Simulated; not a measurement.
# Pt4Sn4, PBEsol: a self-consistent calculation at fixed positions

Program: an electronic-structure code (development build), plane waves with its own PAW datasets. The cell is a known structure type with other elements put in, then strained and with its atoms displaced. It was generated, and needn't be a real material.

## Input

Lengths are in Å, energies in eV and positions fractional. Keys for the starting density, mixing and convergence are left out.

```yaml
crystal:
  lattice:
    - [6.758189, 0.000126, -0.001543]
    - [0.000119, 6.370679, -0.001121]
    - [-0.000937, -0.000722, 4.103778]
  atoms:
    - { symbol: Pt, position: [0.178482, 0.967391, 0.230151] }
    - { symbol: Pt, position: [0.7982, 0.986304, 0.756241] }
    - { symbol: Pt, position: [0.72721, 0.473673, 0.749327] }
    - { symbol: Pt, position: [0.340797, 0.516962, 0.183206] }
    - { symbol: Sn, position: [0.590526, 0.136474, 0.277899] }
    - { symbol: Sn, position: [0.409473, 0.779176, 0.659664] }
    - { symbol: Sn, position: [0.08773, 0.240141, 0.746108] }
    - { symbol: Sn, position: [0.903773, 0.649457, 0.278975] }
kpoints:
  mp_grid: { grid: [3, 3, 5], shift: [0.5, 0.5, 0.0] }
magnetization:
  spin_polarized: false
scf:
  occupations: { method: fermi_dirac }
  lower_state_search: "off"
hamiltonian:
  pseudopotentials: { kind: paw }
  xc: pbesol
basis:
  ecutwfc: 420
```

## Result

- Free energy: -73336.5049 eV per cell, -9167.0631 eV per atom (its zero depends on the PAW datasets)
- Energy extrapolated to zero smearing: -73336.4571 eV per cell
- Valence electrons: 128
- k-points at the start of the run: 23
- Spin: not polarised

Electrons near each atom are the smooth valence density's integral over a sphere (radii in Å: Pt 1.40, Sn 1.40). The spheres may overlap, only waves up to 11 Å⁻¹ are summed, and the values aren't ionic charges.

| Atom | Electrons |
|---|---|
| Pt 1 | 16.94 |
| Pt 2 | 17.00 |
| Pt 3 | 16.92 |
| Pt 4 | 16.83 |
| Sn 5 | 12.22 |
| Sn 6 | 12.30 |
| Sn 7 | 12.27 |
| Sn 8 | 12.26 |

Long-wave Fourier components of the smooth valence density, as its integral over the cell times exp(-iG·r), in electrons:

| h k l | d, Å | Re | Im |
|---|---|---|---|
| 1 0 0 | 6.758 | 0.69 | 3.80 |
| 0 1 0 | 6.371 | 3.60 | 4.12 |
| 1 1 0 | 4.636 | 12.6 | -5.16 |
| 1 -1 0 | 4.636 | 3.32 | 0.69 |
| 0 0 1 | 4.104 | -1.56 | 0.04 |
| 1 0 -1 | 3.508 | 27.6 | -8.45 |
| 1 0 1 | 3.507 | -23.5 | -0.05 |
| 0 1 -1 | 3.450 | -10.5 | -4.49 |
| 0 1 1 | 3.449 | 2.69 | -3.09 |
| 2 0 0 | 3.379 | -19.2 | 5.40 |
| 0 2 0 | 3.185 | 23.7 | -6.87 |
| 1 1 -1 | 3.074 | -19.6 | 5.05 |
| 1 -1 -1 | 3.073 | 29.9 | -3.07 |
| 1 -1 1 | 3.073 | -16.2 | 6.42 |

This state isn't known to be the ground state.
